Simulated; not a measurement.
# La2Al2, PBE0: a self-consistent calculation at fixed positions

Program: an electronic-structure code (development build), plane waves with its own PAW datasets. The cell is a known structure type with other elements put in, at an estimated volume. It was generated, and needn't be a real material.

## Input

Lengths are in Å, energies in eV and positions fractional. Keys for the starting density, mixing and convergence are left out.

```yaml
crystal:
  lattice:
    - [3.843964, 0.0, 0.0]
    - [-1.921982, 3.328974, 0.0]
    - [-1.921982, 1.109658, 8.618767]
  atoms:
    - { symbol: La, position: [0.22101, 0.77899, 0.66303] }
    - { symbol: La, position: [0.77899, 0.22101, 0.33697] }
    - { symbol: Al, position: [0.3843, 0.6157, 0.1529] }
    - { symbol: Al, position: [0.6157, 0.3843, 0.8471] }
kpoints:
  mp_grid: { grid: [4, 4, 1], shift: [0, 0, 0] }
magnetization:
  spin_polarized: false
scf:
  occupations: { method: gaussian, width: 0.0168 }
hamiltonian:
  pseudopotentials: { kind: paw }
  xc: pbe0
basis:
  ecutwfc: 420
```

## Result

The hybrid ran on the mesh above. Its free energy and density were then corrected to a 5×5×2 mesh, by adding the change that a PBE run showed between the two meshes.

- Free energy: -13579.3537 eV per cell, -3394.8384 eV per atom (its zero depends on the PAW datasets)
- Valence electrons: 28
- k-points at the start of the run: 7
- Spin: not polarised

Electrons near each atom are the smooth valence density's integral over a sphere (radii in Å: La 1.40, Al 1.40). The spheres may overlap, only waves up to 11 Å⁻¹ are summed, and the values aren't ionic charges.

| Atom | Electrons |
|---|---|
| La 1 | 8.43 |
| La 2 | 8.43 |
| Al 3 | 2.06 |
| Al 4 | 2.06 |

Long-wave Fourier components of the smooth valence density, as the integral over the cell of the density times exp(-iG·r), in electrons:

| h k l | d, Å | Re | Im |
|---|---|---|---|
| 0 0 1 | 8.619 | -7.04 | 0.00 |
| 0 0 2 | 4.309 | -7.12 | 0.00 |
| 0 1 0 | 3.302 | 0.64 | 0.00 |
| 1 0 0 | 3.302 | 0.64 | 0.00 |
| 1 -1 -1 | 3.302 | 0.66 | 0.00 |
| 0 1 1 | 3.224 | -7.94 | 0.00 |
| 1 0 -1 | 3.224 | -7.94 | 0.00 |
| 1 -1 0 | 3.224 | -7.96 | 0.00 |
| 0 1 -1 | 2.960 | 4.98 | 0.00 |
| 1 0 1 | 2.960 | 4.98 | 0.00 |
| 1 -1 -2 | 2.960 | 4.99 | 0.00 |
| 0 0 3 | 2.873 | 6.66 | 0.00 |
| 1 0 -2 | 2.799 | 6.07 | 0.00 |
| 0 1 2 | 2.799 | 6.07 | 0.00 |

This state isn't known to be the ground state.
